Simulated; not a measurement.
# VLiO2, r2SCAN with spin-orbit coupling: a self-consistent calculation at fixed positions

Program: an electronic-structure code (development build), plane waves with its own PAW datasets. The cell is a known structure type with other elements put in, at an estimated volume. It was generated, and needn't be a real material.

## Input

Lengths are in Å, energies in eV and positions fractional. Keys for the starting density, mixing and convergence are left out.

```yaml
crystal:
  lattice:
    - [3.065403, 0.0, 0.0]
    - [-1.532702, 2.654721, 0.0]
    - [-1.532702, 0.884907, 4.838333]
  atoms:
    - { symbol: V, position: [0.0, 0.0, 0.0], spin: 2, spin_axis: [0.98035, 0.16846, -0.10265] }
    - { symbol: Li, position: [0.5, 0.5, 0.5] }
    - { symbol: O, position: [0.25, 0.75, 0.75] }
    - { symbol: O, position: [0.75, 0.25, 0.25] }
kpoints:
  mp_grid: { grid: [7, 7, 4], shift: [0.0, 0.0, 0.0] }
magnetization:
  noncollinear: true
  spin_orbit: true
scf:
  occupations: { method: fermi_dirac }
hamiltonian:
  pseudopotentials: { kind: paw_fr }
  xc: r2scan
basis:
  ecutwfc: 500
```

## Result

- Free energy: -4262.8213 eV per cell, -1065.7053 eV per atom (its zero depends on the PAW datasets)
- Energy extrapolated to zero smearing: -4262.8120 eV per cell
- Valence electrons: 28
- k-points at the start of the run: 99
- Spin: spinor wavefunctions
- Total spin moment of the cell: about (2.0, 0.3, -0.2) μB

Electrons near each atom are the smooth valence density's integral over a sphere (radii in Å: V 1.40, Li 1.40, O 0.95). The spheres may overlap, only waves up to 11 Å⁻¹ are summed, and the values aren't ionic charges. The spin moments are the program's own, under a smooth weight round each atom that overlaps its neighbours', so an atom can show some of a neighbour's spin and they needn't add up to the total.

| Atom | Electrons | Spin moment (x, y, z), μB |
|---|---|---|
| V 1 | 12.18 | 1.68, 0.29, -0.18 |
| Li 2 | 3.23 | 0.01, 0.00, 0.00 |
| O 3 | 5.69 | 0.14, 0.03, -0.01 |
| O 4 | 5.69 | 0.14, 0.03, -0.01 |

Long-wave Fourier components of the smooth valence density, as its integral over the cell times exp(-iG·r), in electrons:

| h k l | d, Å | Re | Im |
|---|---|---|---|
| 0 0 1 | 4.838 | 8.16 | 0.00 |
| 0 1 0 | 2.611 | 5.66 | 0.00 |
| 1 -1 -1 | 2.611 | 5.66 | 0.00 |
| 1 0 0 | 2.611 | 5.66 | 0.00 |
| 0 1 1 | 2.493 | 1.00 | 0.00 |
| 1 -1 0 | 2.493 | 1.00 | 0.00 |
| 1 0 -1 | 2.493 | 1.00 | 0.00 |
| 0 0 2 | 2.419 | 1.10 | 0.00 |
| 0 1 -1 | 2.143 | 14.4 | 0.00 |
| 1 -1 -2 | 2.143 | 14.4 | 0.00 |
| 1 0 1 | 2.143 | 14.4 | 0.00 |
| 0 1 2 | 1.959 | 4.16 | 0.00 |
| 1 -1 1 | 1.959 | 4.16 | 0.00 |
| 1 0 -2 | 1.959 | 4.16 | 0.00 |

This state isn't known to be the ground state.
